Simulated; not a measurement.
# Y4Te4, r2SCAN: a self-consistent calculation at fixed positions

Program: an electronic-structure code (development build), plane waves with its own PAW datasets. The cell is strained, with displaced atoms. It was generated, and needn't be a real material.

## Input

Lengths are in Å, energies in eV and positions fractional. Keys for the starting density, mixing and convergence are left out.

```yaml
crystal:
  lattice:
    - [-3.025067, 3.021721, 6.032614]
    - [3.021139, -3.022902, 6.03124]
    - [3.027967, 3.027175, -0.001277]
  atoms:
    - { symbol: "Y", position: [0.247914, 0.264404, 0.000329] }
    - { symbol: "Y", position: [0.258519, 0.716049, 0.533234] }
    - { symbol: "Y", position: [0.772541, 0.256131, 0.513291] }
    - { symbol: "Y", position: [0.740235, 0.761647, 0.012158] }
    - { symbol: Te, position: [0.001696, 0.003037, 0.993361] }
    - { symbol: Te, position: [0.001068, 0.521762, 0.484479] }
    - { symbol: Te, position: [0.487776, 0.982557, 0.556757] }
    - { symbol: Te, position: [0.514373, 0.486586, 0.012097] }
kpoints:
  mp_grid: { grid: [3, 3, 4], shift: [0.0, 0.0, 0.0] }
magnetization:
  spin_polarized: false
scf:
  occupations: { method: fermi_dirac }
  lower_state_search: "off"
hamiltonian:
  pseudopotentials: { kind: paw }
  xc: r2scan
basis:
  ecutwfc: 500
```

## Result

- Free energy: -43429.5929 eV per cell, -5428.6991 eV per atom (its zero depends on the PAW datasets)
- Energy extrapolated to zero smearing: -43429.5151 eV per cell
- Valence electrons: 108
- k-points at the start of the run: 19
- Spin: not polarised

Electrons near each atom are the smooth valence density's integral over a sphere (radii in Å: Y 1.40, Te 1.40). The spheres may overlap, only waves up to 11 Å⁻¹ are summed, and the values aren't ionic charges.

| Atom | Electrons |
|---|---|
| Y 1 | 8.91 |
| Y 2 | 8.98 |
| Y 3 | 8.91 |
| Y 4 | 8.94 |
| Te 5 | 14.36 |
| Te 6 | 14.42 |
| Te 7 | 14.37 |
| Te 8 | 14.39 |

Long-wave Fourier components of the smooth valence density, as its integral over the cell times exp(-iG·r), in electrons:

| h k l | d, Å | Re | Im |
|---|---|---|---|
| 1 0 0 | 6.976 | 0.47 | -0.17 |
| 0 1 0 | 6.974 | -2.42 | 1.85 |
| 1 1 0 | 6.032 | 0.15 | -0.47 |
| 0 0 1 | 4.282 | 0.92 | 4.23 |
| 1 -1 0 | 4.275 | 0.11 | 1.27 |
| 1 0 -1 | 3.650 | -3.12 | 5.26 |
| 0 1 -1 | 3.649 | 2.77 | -9.37 |
| 0 1 1 | 3.649 | 1.50 | 2.31 |
| 1 0 1 | 3.648 | 0.21 | -1.91 |
| 2 1 0 | 3.639 | 3.31 | 4.80 |
| 1 2 0 | 3.638 | -3.17 | -8.02 |
| 1 1 -1 | 3.492 | 16.7 | 1.41 |
| 1 1 1 | 3.490 | 18.2 | -0.11 |
| 2 0 0 | 3.488 | 18.2 | 0.82 |

This state isn't known to be the ground state.
